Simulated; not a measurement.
# Rb2KF6V, PBEsol: a self-consistent calculation at fixed positions

Program: an electronic-structure code (development build), plane waves with its own PAW datasets. The cell is strained, with displaced atoms. It was generated, and needn't be a real material.

## Input

Lengths are in Å, energies in eV and positions fractional. Keys for the starting density, mixing and convergence are left out.

```yaml
crystal:
  lattice:
    - [0.088802, 4.320042, 4.586847]
    - [4.533862, 0.172123, 4.503526]
    - [4.566748, 4.269607, 0.139237]
  atoms:
    - { symbol: Rb, position: [0.243366, 0.267186, 0.252267] }
    - { symbol: Rb, position: [0.749854, 0.77214, 0.709121] }
    - { symbol: K, position: [0.5218, 0.498511, 0.47166] }
    - { symbol: F, position: [0.802254, 0.27793, 0.179245] }
    - { symbol: F, position: [0.241736, 0.757979, 0.18751] }
    - { symbol: F, position: [0.226283, 0.724109, 0.823631] }
    - { symbol: F, position: [0.76591, 0.218562, 0.823348] }
    - { symbol: F, position: [0.240458, 0.26348, 0.783989] }
    - { symbol: F, position: [0.762178, 0.83334, 0.224846] }
    - { symbol: V, position: [0.986713, 0.014287, 0.008101] }
kpoints:
  mp_grid: { grid: [4, 4, 4], shift: [0.5, 0.0, 0.5] }
magnetization:
  spin_polarized: true
scf:
  occupations: { method: fermi_dirac }
hamiltonian:
  pseudopotentials: { kind: paw }
  xc: pbesol
basis:
  ecutwfc: 420
```

## Result

- Free energy: -15648.4735 eV per cell, -1564.8473 eV per atom (its zero depends on the PAW datasets)
- Energy extrapolated to zero smearing: -15648.4026 eV per cell
- Valence electrons: 82
- k-points at the start of the run: 32
- Spin: collinear
- Total spin moment of the cell: about 2.0 μB

Electrons near each atom are the smooth valence density's integral over a sphere (radii in Å: Rb 1.40, K 1.40, F 0.96, V 1.40). The spheres may overlap, only waves up to 11 Å⁻¹ are summed, and the values aren't ionic charges. The spin moments are the program's own, from other spheres that don't overlap.

| Atom | Electrons | Spin moment, μB |
|---|---|---|
| Rb 1 | 7.46 | 0.00 |
| Rb 2 | 7.45 | 0.00 |
| K 3 | 7.99 | 0.00 |
| F 4 | 6.71 | 0.01 |
| F 5 | 6.74 | 0.01 |
| F 6 | 6.67 | 0.00 |
| F 7 | 6.79 | 0.02 |
| F 8 | 6.67 | 0.00 |
| F 9 | 6.75 | 0.02 |
| V 10 | 13.52 | 1.31 |

Long-wave Fourier components of the smooth valence density, as its integral over the cell times exp(-iG·r), in electrons:

| h k l | d, Å | Re | Im |
|---|---|---|---|
| 1 1 1 | 5.226 | 11.6 | -1.44 |
| 1 0 0 | 5.088 | 8.83 | 1.38 |
| 0 0 1 | 5.007 | 15.5 | -2.23 |
| 0 1 0 | 4.952 | 5.76 | -1.75 |
| 0 1 1 | 4.504 | 16.5 | -3.66 |
| 1 1 0 | 4.471 | 17.4 | 3.62 |
| 1 0 1 | 4.204 | 18.8 | -2.12 |
| 1 2 1 | 3.191 | 13.8 | 6.89 |
| 1 0 -1 | 3.155 | 13.1 | -0.79 |
| 2 1 1 | 3.144 | 12.9 | 1.87 |
| 1 1 2 | 3.116 | 14.8 | -1.33 |
| 1 -1 0 | 3.032 | 10.3 | 7.09 |
| 0 1 -1 | 2.987 | 11.1 | -1.36 |
| 1 2 2 | 2.740 | 5.74 | -2.78 |

This state isn't known to be the ground state.
